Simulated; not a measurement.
# Bi2Na6, a composed functional: a self-consistent calculation at fixed positions

Program: an electronic-structure code (development build), plane waves with its own PAW datasets. The cell is a known structure type with other elements put in, then strained and with its atoms displaced. It was generated, and needn't be a real material.

## Input

Lengths are in Å, energies in eV and positions fractional. Keys for the starting density, mixing and convergence are left out.

```yaml
crystal:
  lattice:
    - [2.834312, 5.107929, -0.112363]
    - [-2.567144, 4.953679, -0.136779]
    - [0.043208, -0.254553, 9.570718]
  atoms:
    - { symbol: Bi, position: [0.311452, 0.322207, 0.24804] }
    - { symbol: Bi, position: [0.66983, 0.670723, 0.754993] }
    - { symbol: Na, position: [0.998259, 0.993024, 0.259138] }
    - { symbol: Na, position: [0.001571, 0.977339, 0.760443] }
    - { symbol: Na, position: [0.347064, 0.343382, 0.592481] }
    - { symbol: Na, position: [0.687804, 0.647453, 0.074888] }
    - { symbol: Na, position: [0.320302, 0.336391, 0.921535] }
    - { symbol: Na, position: [0.661454, 0.661145, 0.40871] }
kpoints:
  mp_grid: { grid: [3, 3, 1], shift: [0, 0, 0] }
magnetization:
  spin_polarized: false
scf:
  occupations: { method: methfessel_paxton, width: 0.083 }
hamiltonian:
  pseudopotentials: { kind: paw }
  xc:
    exchange: pbe
    correlation: pbe
    exx: { coeff: 0.281, omega: 0.305 }
basis:
  ecutwfc: 420
```

## Result

The hybrid ran on the mesh above. Its free energy and density were then corrected to a 4×4×2 mesh, by adding the change that a PBE run showed between the two meshes.

- Free energy: -33724.2874 eV per cell, -4215.5359 eV per atom (its zero depends on the PAW datasets)
- Valence electrons: 84
- k-points at the start of the run: 5
- Spin: not polarised

Electrons near each atom are the smooth valence density's integral over a sphere (radii in Å: Bi 1.40, Na 1.40). The spheres may overlap, only waves up to 11 Å⁻¹ are summed, and the values aren't ionic charges.

| Atom | Electrons |
|---|---|
| Bi 1 | 12.91 |
| Bi 2 | 12.91 |
| Na 3 | 8.25 |
| Na 4 | 8.24 |
| Na 5 | 8.21 |
| Na 6 | 8.24 |
| Na 7 | 8.24 |
| Na 8 | 8.21 |

Long-wave Fourier components of the smooth valence density, as its integral over the cell times exp(-iG·r), in electrons:

| h k l | d, Å | Re | Im |
|---|---|---|---|
| 0 0 1 | 9.561 | 1.52 | 0.21 |
| 1 1 0 | 5.020 | -13.5 | 0.32 |
| 1 0 0 | 4.866 | -9.39 | -0.21 |
| 0 0 2 | 4.780 | -23.5 | 2.48 |
| 0 1 0 | 4.646 | -12.1 | 0.86 |
| 1 1 -1 | 4.542 | -6.04 | -2.04 |
| 1 0 -1 | 4.364 | 7.81 | 1.77 |
| 1 1 1 | 4.353 | 1.22 | 0.84 |
| 1 0 1 | 4.311 | -4.91 | -1.42 |
| 0 1 -1 | 4.235 | 6.45 | 0.21 |
| 0 1 1 | 4.125 | -7.70 | -0.60 |
| 1 1 -2 | 3.555 | -11.8 | -1.48 |
| 1 0 -2 | 3.436 | -11.6 | -0.55 |
| 0 1 -2 | 3.389 | -11.0 | -3.06 |

This state isn't known to be the ground state.
